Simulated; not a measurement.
# C8W2HLi2, LDA: a self-consistent calculation at fixed positions

Program: an electronic-structure code (development build), plane waves with its own PAW datasets. The cell is a known structure type with other elements put in, then strained and with its atoms displaced. It was generated, and needn't be a real material.

## Input

Lengths are in Å, energies in eV and positions fractional. Keys for the starting density, mixing and convergence are left out.

```yaml
crystal:
  lattice:
    - [4.781815, 0.046442, -0.011502]
    - [2.196066, 4.807245, 0.006645]
    - [0.401773, 1.869765, 5.30454]
  atoms:
    - { symbol: C, position: [0.266172, 0.233069, 0.139168] }
    - { symbol: C, position: [0.737108, 0.738311, 0.926774] }
    - { symbol: W, position: [0.28809, 0.953553, 0.388786] }
    - { symbol: W, position: [0.736598, 0.040741, 0.660403] }
    - { symbol: H, position: [0.484907, 0.537688, 0.950546] }
    - { symbol: C, position: [0.82803, 0.196096, 0.331692] }
    - { symbol: C, position: [0.140258, 0.790062, 0.621021] }
    - { symbol: Li, position: [0.92108, 0.55097, 0.251544] }
    - { symbol: Li, position: [0.086797, 0.398866, 0.770301] }
    - { symbol: C, position: [0.271427, 0.743438, 0.195445] }
    - { symbol: C, position: [0.776557, 0.236367, 0.833839] }
    - { symbol: C, position: [0.658262, 0.767471, 0.436039] }
    - { symbol: C, position: [0.381251, 0.182273, 0.564288] }
kpoints:
  mp_grid: { grid: [4, 4, 4], shift: [0.0, 0.0, 0.0] }
magnetization:
  spin_polarized: false
scf:
  occupations: { method: fermi_dirac }
  lower_state_search: "off"
hamiltonian:
  pseudopotentials: { kind: paw }
  xc: lda
basis:
  ecutwfc: 420
```

## Result

- Free energy: -22578.0159 eV per cell, -1736.7705 eV per atom (its zero depends on the PAW datasets)
- Energy extrapolated to zero smearing: -22577.9134 eV per cell
- Valence electrons: 67
- k-points at the start of the run: 36
- Spin: not polarised

Electrons near each atom are the smooth valence density's integral over a sphere (radii in Å: C 1.06, W 1.40, H 0.66, Li 1.40). The spheres may overlap, only waves up to 11 Å⁻¹ are summed, and the values aren't ionic charges.

| Atom | Electrons |
|---|---|
| C 1 | 4.03 |
| C 2 | 3.69 |
| W 3 | 15.91 |
| W 4 | 15.33 |
| H 5 | 0.42 |
| C 6 | 3.79 |
| C 7 | 4.56 |
| Li 8 | 4.24 |
| Li 9 | 3.75 |
| C 10 | 3.51 |
| C 11 | 3.84 |
| C 12 | 4.29 |
| C 13 | 4.55 |

Long-wave Fourier components of the smooth valence density, as its integral over the cell times exp(-iG·r), in electrons:

| h k l | d, Å | Re | Im |
|---|---|---|---|
| 0 0 1 | 5.301 | -15.7 | 0.62 |
| 0 1 0 | 4.511 | 18.7 | 0.21 |
| 1 0 0 | 4.316 | -0.99 | 0.92 |
| 0 1 1 | 4.196 | -10.1 | 0.57 |
| 1 1 0 | 4.113 | -1.39 | -1.14 |
| 1 1 1 | 3.681 | -16.7 | 2.29 |
| 1 0 -1 | 3.487 | 16.0 | 1.63 |
| 1 0 1 | 3.222 | -9.81 | 3.60 |
| 0 1 -1 | 2.979 | -16.1 | -2.93 |
| 1 1 -1 | 2.941 | 11.6 | -0.32 |
| 0 1 2 | 2.716 | -1.80 | 3.19 |
| 0 0 2 | 2.650 | -4.54 | 1.00 |
| 1 -1 0 | 2.612 | -7.07 | 0.56 |
| 1 -1 -1 | 2.607 | 13.1 | 2.10 |

This state isn't known to be the ground state.
